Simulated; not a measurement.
# Ba2LaNbO6, PBE: a self-consistent calculation at fixed positions

Program: an electronic-structure code (development build), plane waves with its own PAW datasets. The cell is strained, with displaced atoms. It was generated, and needn't be a real material.

## Input

Lengths are in Å, energies in eV and positions fractional. Keys for the starting density, mixing and convergence are left out.

```yaml
crystal:
  lattice:
    - [1.698601, 2.958945, 4.751037]
    - [1.70433, -2.954544, 4.746291]
    - [3.414154, -0.007154, -4.752594]
  atoms:
    - { symbol: Ba, position: [0.244355, 0.211836, 0.730332] }
    - { symbol: Ba, position: [0.727214, 0.73602, 0.239795] }
    - { symbol: La, position: [0.009998, 0.007865, 0.020723] }
    - { symbol: Nb, position: [0.495764, 0.474828, 0.463664] }
    - { symbol: O, position: [0.258797, 0.286892, 0.375207] }
    - { symbol: O, position: [0.728243, 0.713854, 0.633132] }
    - { symbol: O, position: [0.302144, 0.74894, 0.745701] }
    - { symbol: O, position: [0.221489, 0.691003, 0.26625] }
    - { symbol: O, position: [0.720121, 0.2343, 0.259453] }
    - { symbol: O, position: [0.736689, 0.290607, 0.730776] }
kpoints:
  mp_grid: { grid: [4, 4, 4], shift: [0.5, 0.0, 0.5] }
magnetization:
  spin_polarized: false
scf:
  occupations: { method: fermi_dirac }
  lower_state_search: "off"
hamiltonian:
  pseudopotentials: { kind: paw }
  xc: pbe
basis:
  ecutwfc: 420
```

## Result

- Free energy: -26118.0942 eV per cell, -2611.8094 eV per atom (its zero depends on the PAW datasets)
- Energy extrapolated to zero smearing: -26118.0942 eV per cell
- Valence electrons: 80
- k-points at the start of the run: 32
- Spin: not polarised

Electrons near each atom are the smooth valence density's integral over a sphere (radii in Å: Ba 1.40, La 1.40, Nb 1.40, O 0.95). The spheres may overlap, only waves up to 11 Å⁻¹ are summed, and the values aren't ionic charges.

| Atom | Electrons |
|---|---|
| Ba 1 | 7.48 |
| Ba 2 | 7.49 |
| La 3 | 8.53 |
| Nb 4 | 13.21 |
| O 5 | 5.83 |
| O 6 | 5.75 |
| O 7 | 5.74 |
| O 8 | 5.87 |
| O 9 | 5.89 |
| O 10 | 5.78 |

Long-wave Fourier components of the smooth valence density, as its integral over the cell times exp(-iG·r), in electrons:

| h k l | d, Å | Re | Im |
|---|---|---|---|
| 0 1 0 | 4.819 | -6.78 | -1.77 |
| 0 0 1 | 4.817 | -12.0 | -2.74 |
| 1 0 0 | 4.816 | -6.47 | -0.52 |
| 1 1 -1 | 4.750 | -6.37 | -0.15 |
| 1 0 -1 | 4.164 | 12.5 | 1.08 |
| 0 1 -1 | 4.154 | 14.2 | -0.40 |
| 1 1 0 | 4.152 | 14.0 | -0.60 |
| 0 1 1 | 2.957 | 11.3 | 3.90 |
| 1 -1 0 | 2.957 | 8.63 | -0.59 |
| 1 0 1 | 2.952 | 10.8 | -0.04 |
| 1 1 -2 | 2.926 | 4.23 | -1.86 |
| 2 1 -1 | 2.924 | 8.43 | 3.34 |
| 1 2 -1 | 2.922 | 9.95 | 1.04 |
| 1 -1 -1 | 2.523 | -8.35 | 1.71 |

This state isn't known to be the ground state.
